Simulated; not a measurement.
# Ir4Pt2, PBE: a self-consistent calculation at fixed positions

Program: an electronic-structure code (development build), plane waves with its own PAW datasets. The cell is a known structure type with other elements put in, then strained and with its atoms displaced. It was generated, and needn't be a real material.

## Input

Lengths are in Å, energies in eV and positions fractional. Keys for the starting density, mixing and convergence are left out.

```yaml
crystal:
  lattice:
    - [0.012714, 3.420396, 3.466253]
    - [3.595255, -0.106496, 3.585463]
    - [3.387784, 3.332135, 0.100975]
  atoms:
    - { symbol: Ir, position: [0.643905, 0.599376, 0.630548] }
    - { symbol: Ir, position: [0.12753, 0.636993, 0.620415] }
    - { symbol: Ir, position: [0.648166, 0.619182, 0.105908] }
    - { symbol: Ir, position: [0.615483, 0.113041, 0.640271] }
    - { symbol: Pt, position: [0.0219, 0.989874, 0.98804] }
    - { symbol: Pt, position: [0.235805, 0.255982, 0.239794] }
kpoints:
  mp_grid: { grid: [5, 4, 5], shift: [0.5, 0.5, 0.0] }
magnetization:
  spin_polarized: false
scf:
  occupations: { method: fermi_dirac }
  lower_state_search: "off"
hamiltonian:
  pseudopotentials: { kind: paw }
  xc: pbe
basis:
  ecutwfc: 420
```

## Result

- Free energy: -72781.0763 eV per cell, -12130.1794 eV per atom (its zero depends on the PAW datasets)
- Energy extrapolated to zero smearing: -72780.9414 eV per cell
- Valence electrons: 104
- k-points at the start of the run: 50
- Spin: not polarised

Electrons near each atom are the smooth valence density's integral over a sphere (radii in Å: Ir 1.40, Pt 1.40). The spheres may overlap, only waves up to 11 Å⁻¹ are summed, and the values aren't ionic charges.

| Atom | Electrons |
|---|---|
| Ir 1 | 16.80 |
| Ir 2 | 16.84 |
| Ir 3 | 16.99 |
| Ir 4 | 16.65 |
| Pt 5 | 17.06 |
| Pt 6 | 17.06 |

Long-wave Fourier components of the smooth valence density, as its integral over the cell times exp(-iG·r), in electrons:

| h k l | d, Å | Re | Im |
|---|---|---|---|
| 0 1 0 | 4.164 | -5.07 | 4.59 |
| 1 1 1 | 3.996 | -5.82 | -4.01 |
| 1 0 0 | 3.980 | -1.25 | 3.82 |
| 0 0 1 | 3.846 | -1.33 | 6.95 |
| 0 1 1 | 3.476 | -0.75 | 1.32 |
| 1 1 0 | 3.470 | -1.27 | -1.60 |
| 1 0 1 | 3.425 | -1.86 | -2.47 |
| 1 2 1 | 2.537 | 18.0 | -1.78 |
| 1 -1 0 | 2.511 | 17.1 | -4.73 |
| 0 1 -1 | 2.441 | 17.1 | -0.94 |
| 2 1 1 | 2.435 | 16.9 | 1.77 |
| 1 0 -1 | 2.382 | 16.7 | 1.33 |
| 1 1 2 | 2.374 | 16.5 | 0.64 |
| 0 2 1 | 2.165 | 16.2 | 17.9 |

This state isn't known to be the ground state.
